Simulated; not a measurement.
# F6SiBa, a composed functional: a self-consistent calculation at fixed positions

Program: an electronic-structure code (development build), plane waves with its own PAW datasets. The cell is a crystal's, with a point defect. It was generated, and needn't be a real material. It carries a charge of -1 e.

## Input

Lengths are in Å, energies in eV and positions fractional. Keys for the starting density, mixing and convergence are left out.

```yaml
crystal:
  lattice:
    - [3.482601, 1.984536, 2.273339]
    - [-3.481045, 2.046633, 2.215836]
    - [0.054555, -4.015749, 2.230911]
  atoms:
    - { symbol: F, position: [0.258202, 0.922123, 0.248549] }
    - { symbol: F, position: [0.246822, 0.241106, 0.925343] }
    - { symbol: F, position: [0.948969, 0.237265, 0.241024] }
    - { symbol: Si, position: [0.745145, 0.05219, 0.724305] }
    - { symbol: F, position: [0.041459, 0.726283, 0.704154] }
    - { symbol: F, position: [0.704239, 0.751954, 0.069104] }
    - { symbol: F, position: [0.005811, 0.987652, 0.997833] }
    - { symbol: Ba, position: [0.50809, 0.496148, 0.511557] }
kpoints:
  mp_grid: { grid: [4, 4, 4], shift: [0.0, 0.0, 0.5] }
magnetization:
  spin_polarized: false
scf:
  occupations: { method: fermi_dirac, width: 0.0161 }
  lower_state_search: "off"
hamiltonian:
  pseudopotentials: { kind: paw }
  xc: { exchange: r2scan, correlation: pbe }
total_charge: -1
basis:
  ecutwfc: 500
```

## Result

- Free energy: -11438.9099 eV per cell, -1429.8637 eV per atom (its zero depends on the PAW datasets)
- Energy extrapolated to zero smearing: -11438.9070 eV per cell
- Valence electrons: 57
- k-points at the start of the run: 32
- Spin: not polarised

Electrons near each atom are the smooth valence density's integral over a sphere (radii in Å: F 0.96, Si 1.40, Ba 1.40). The spheres may overlap, only waves up to 11 Å⁻¹ are summed, and the values aren't ionic charges.

| Atom | Electrons |
|---|---|
| F 1 | 6.81 |
| F 2 | 6.83 |
| F 3 | 6.81 |
| Si 4 | 3.77 |
| F 5 | 6.79 |
| F 6 | 6.80 |
| F 7 | 7.12 |
| Ba 8 | 7.58 |

Long-wave Fourier components of the smooth valence density, as the integral over the cell of the density times exp(-iG·r), in electrons:

| h k l | d, Å | Re | Im |
|---|---|---|---|
| 1 0 0 | 4.506 | 10.2 | -4.21 |
| 0 1 0 | 4.480 | 7.76 | 2.73 |
| 0 0 1 | 4.477 | 9.94 | -3.96 |
| 0 1 -1 | 3.509 | 13.3 | 4.27 |
| 1 -1 0 | 3.481 | 14.1 | -3.04 |
| 1 0 -1 | 3.455 | 6.14 | -0.96 |
| 1 0 1 | 2.955 | 7.42 | 0.46 |
| 1 1 0 | 2.941 | 3.03 | -5.43 |
| 0 1 1 | 2.909 | 5.97 | -6.36 |
| 1 -1 1 | 2.781 | 17.5 | 4.79 |
| 1 1 -1 | 2.756 | 8.57 | 0.24 |
| 1 -1 -1 | 2.716 | 6.80 | 0.08 |
| 2 0 0 | 2.253 | 0.45 | -2.25 |
| 0 2 0 | 2.240 | -9.03 | 1.93 |

This state isn't known to be the ground state.
